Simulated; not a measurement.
# Nb2O6Li2, r2SCAN: a self-consistent calculation at fixed positions

Program: an electronic-structure code (development build), plane waves with its own PAW datasets. The cell matches entry 2300666 of the Crystallography Open Database, at 0.987 times its volume per atom.

## Input

Lengths are in Å, energies in eV and positions fractional. Keys for the starting density, mixing and convergence are left out.

```yaml
crystal:
  lattice:
    - [2.564543, 4.441912, 0.0]
    - [-2.564543, 4.441912, 0.0]
    - [0.0, -2.961275, 4.602965]
  atoms:
    - { symbol: Nb, position: [4.0e-05, 4.0e-05, 0.00012] }
    - { symbol: Nb, position: [0.50004, 0.50004, 0.50012] }
    - { symbol: O, position: [0.1119, 0.35882, 0.1917] }
    - { symbol: O, position: [0.72098, 0.1119, 0.1917] }
    - { symbol: O, position: [0.35882, 0.72098, 0.1917] }
    - { symbol: O, position: [0.22098, 0.85882, 0.6917] }
    - { symbol: O, position: [0.85882, 0.6119, 0.6917] }
    - { symbol: O, position: [0.6119, 0.22098, 0.6917] }
    - { symbol: Li, position: [0.2804, 0.2804, 0.8412] }
    - { symbol: Li, position: [0.7804, 0.7804, 0.3412] }
kpoints:
  mp_grid: { grid: [4, 4, 4], shift: [0.0, 0.0, 0.0] }
magnetization:
  spin_polarized: false
scf:
  occupations: { method: fermi_dirac }
  lower_state_search: "off"
hamiltonian:
  pseudopotentials: { kind: paw }
  xc: r2scan
basis:
  ecutwfc: 500
```

## Result

- Free energy: -12961.3709 eV per cell, -1296.1371 eV per atom (its zero depends on the PAW datasets)
- Energy extrapolated to zero smearing: -12961.3709 eV per cell
- Valence electrons: 68
- k-points at the start of the run: 13
- Spin: not polarised

Electrons near each atom are the smooth valence density's integral over a sphere (radii in Å: Nb 1.40, O 0.95, Li 1.40). The spheres may overlap, only waves up to 11 Å⁻¹ are summed, and the values aren't ionic charges.

| Atom | Electrons |
|---|---|
| Nb 1 | 12.17 |
| Nb 2 | 12.17 |
| O 3 | 5.83 |
| O 4 | 5.83 |
| O 5 | 5.83 |
| O 6 | 5.83 |
| O 7 | 5.83 |
| O 8 | 5.83 |
| Li 9 | 3.25 |
| Li 10 | 3.25 |

Long-wave Fourier components of the smooth valence density, as its integral over the cell times exp(-iG·r), in electrons:

| h k l | d, Å | Re | Im |
|---|---|---|---|
| 1 1 0 | 3.736 | 16.1 | 3.56 |
| 0 1 -1 | 3.736 | 16.1 | -3.56 |
| 1 0 -1 | 3.736 | 16.1 | -3.56 |
| 0 1 1 | 2.726 | 10.8 | -3.50 |
| 1 0 1 | 2.726 | 10.8 | -3.50 |
| 1 1 -2 | 2.726 | 10.8 | 3.50 |
| 1 2 -1 | 2.564 | 3.05 | 0.00 |
| 1 -1 0 | 2.564 | 3.05 | 0.00 |
| 2 1 -1 | 2.564 | 3.05 | 0.00 |
| 0 0 2 | 2.301 | -8.04 | -11.7 |
| 1 2 0 | 2.240 | 15.8 | 6.11 |
| 1 2 -2 | 2.240 | -15.8 | 6.11 |
| 2 1 0 | 2.240 | -15.8 | -6.11 |
| 1 -1 1 | 2.240 | 15.8 | 6.11 |

This state isn't known to be the ground state.
